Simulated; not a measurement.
# CoBr, a composed functional: a self-consistent calculation at fixed positions

Program: an electronic-structure code (development build), plane waves with its own PAW datasets. The system is an isolated atom, molecule or cluster in a periodic box.

## Input

Lengths are in Å, energies in eV and positions fractional. Keys for the starting density, mixing and convergence are left out.

```yaml
crystal:
  lattice:
    - [11.405985, 0.0, 0.0]
    - [0.0, 9.629884, 0.0]
    - [0.0, 0.0, 9.983692]
  atoms:
    - { symbol: Co, position: [0.373065905, 0.433397987, 0.418120843], spin: 3.0 }
    - { symbol: Br, position: [0.626934095, 0.566602013, 0.581879157], spin: -1.0 }
kpoints:
  mp_grid: { grid: [1, 1, 1], shift: [0, 0, 0] }
magnetization:
  spin_polarized: true
scf:
  occupations: { method: fermi_dirac, width: 0.0273 }
hamiltonian:
  pseudopotentials: { kind: paw }
  xc:
    exchange: pbe
    correlation: pbe
    exx: { coeff: 0.366, omega: 0.295 }
basis:
  ecutwfc: 420
```

## Result

- Free energy: -7906.3722 eV per cell, -3953.1861 eV per atom (its zero depends on the PAW datasets)
- Energy extrapolated to zero smearing: -7906.3722 eV per cell
- Valence electrons: 24
- k-points at the start of the run: 1
- Spin: collinear
- Total spin moment of the cell: about 2.0 μB

Electrons near each atom are the smooth valence density's integral over a sphere (radii in Å: Co 1.39, Br 1.40). The spheres may overlap, only waves up to 11 Å⁻¹ are summed, and the values aren't ionic charges. The spin moments are the program's own, from other spheres that don't overlap.

| Atom | Electrons | Spin moment, μB |
|---|---|---|
| Co 1 | 15.67 | 2.15 |
| Br 2 | 5.92 | -0.28 |

Long-wave Fourier components of the smooth valence density, as its integral over the cell times exp(-iG·r), in electrons:

| h k l | d, Å | Re | Im |
|---|---|---|---|
| 1 0 0 | 11.406 | -16.2 | -6.49 |
| 0 0 1 | 9.984 | -19.9 | -4.50 |
| 0 1 0 | 9.630 | -20.8 | -3.72 |
| 1 0 1 | 7.512 | 5.80 | 8.93 |
| 1 0 -1 | 7.512 | 21.2 | 2.60 |
| 1 1 0 | 7.358 | 7.78 | 8.68 |
| 1 -1 0 | 7.358 | 20.5 | 3.45 |
| 0 1 1 | 6.931 | 13.0 | 7.49 |
| 0 1 -1 | 6.931 | 21.7 | -0.90 |
| 1 1 1 | 5.923 | 3.19 | -9.24 |
| 1 1 -1 | 5.923 | -16.1 | -6.12 |
| 1 -1 1 | 5.923 | -13.3 | -7.38 |
| 1 -1 -1 | 5.923 | -20.9 | 1.28 |
| 2 0 0 | 5.703 | -0.36 | 9.44 |

A later search on this cell and these settings reached a state 80 meV per atom lower, so the state above isn't the ground state.
